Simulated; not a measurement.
# NaSr2H6, a composed functional: a self-consistent calculation at fixed positions

Program: an electronic-structure code (development build), plane waves with its own PAW datasets. The cell is a known structure type with other elements put in, at an estimated volume. It was generated, and needn't be a real material.

## Input

Lengths are in Å, energies in eV and positions fractional. Keys for the starting density, mixing and convergence are left out.

```yaml
crystal:
  lattice:
    - [0.0, 3.858568, 3.858568]
    - [3.858568, 0.0, 3.858568]
    - [3.858568, 3.858568, 0.0]
  atoms:
    - { symbol: Na, position: [0.0, 0.0, 0.0] }
    - { symbol: Sr, position: [0.25, 0.25, 0.25] }
    - { symbol: Sr, position: [0.75, 0.75, 0.75] }
    - { symbol: H, position: [0.777, 0.223, 0.223] }
    - { symbol: H, position: [0.223, 0.777, 0.223] }
    - { symbol: H, position: [0.223, 0.777, 0.777] }
    - { symbol: H, position: [0.777, 0.223, 0.777] }
    - { symbol: H, position: [0.223, 0.223, 0.777] }
    - { symbol: H, position: [0.777, 0.777, 0.223] }
kpoints:
  mp_grid: { grid: [4, 4, 4], shift: [0.0, 0.0, 0.0] }
magnetization:
  spin_polarized: false
scf:
  occupations: { method: fermi_dirac }
  lower_state_search: "off"
hamiltonian:
  pseudopotentials: { kind: paw }
  xc: { exchange: r2scan, correlation: pbe }
basis:
  ecutwfc: 500
```

## Result

- Free energy: -8693.4089 eV per cell, -965.9343 eV per atom (its zero depends on the PAW datasets)
- Energy extrapolated to zero smearing: -8693.3652 eV per cell
- Valence electrons: 35
- k-points at the start of the run: 8
- Spin: not polarised

Electrons near each atom are the smooth valence density's integral over a sphere (radii in Å: Na 1.40, Sr 1.40, H 0.66). The spheres may overlap, only waves up to 11 Å⁻¹ are summed, and the values aren't ionic charges.

| Atom | Electrons |
|---|---|
| Na 1 | 9.34 |
| Sr 2 | 7.98 |
| Sr 3 | 7.98 |
| H 4 | 0.64 |
| H 5 | 0.64 |
| H 6 | 0.64 |
| H 7 | 0.64 |
| H 8 | 0.64 |
| H 9 | 0.64 |

Long-wave Fourier components of the smooth valence density, as its integral over the cell times exp(-iG·r), in electrons:

| h k l | d, Å | Re | Im |
|---|---|---|---|
| 0 0 1 | 4.455 | 8.49 | 0.00 |
| 0 1 0 | 4.455 | 8.49 | 0.00 |
| 1 0 0 | 4.455 | 8.49 | 0.00 |
| 1 1 1 | 4.455 | 8.49 | 0.00 |
| 0 1 1 | 3.859 | -2.50 | 0.00 |
| 1 0 1 | 3.859 | -2.50 | 0.00 |
| 1 1 0 | 3.859 | -2.50 | 0.00 |
| 1 1 2 | 2.728 | 13.4 | 0.00 |
| 1 -1 0 | 2.728 | 13.4 | 0.00 |
| 0 1 -1 | 2.728 | 13.4 | 0.00 |
| 1 0 -1 | 2.728 | 13.4 | 0.00 |
| 1 2 1 | 2.728 | 13.4 | 0.00 |
| 2 1 1 | 2.728 | 13.4 | 0.00 |
| 0 1 2 | 2.327 | 5.69 | 0.00 |

This state isn't known to be the ground state.
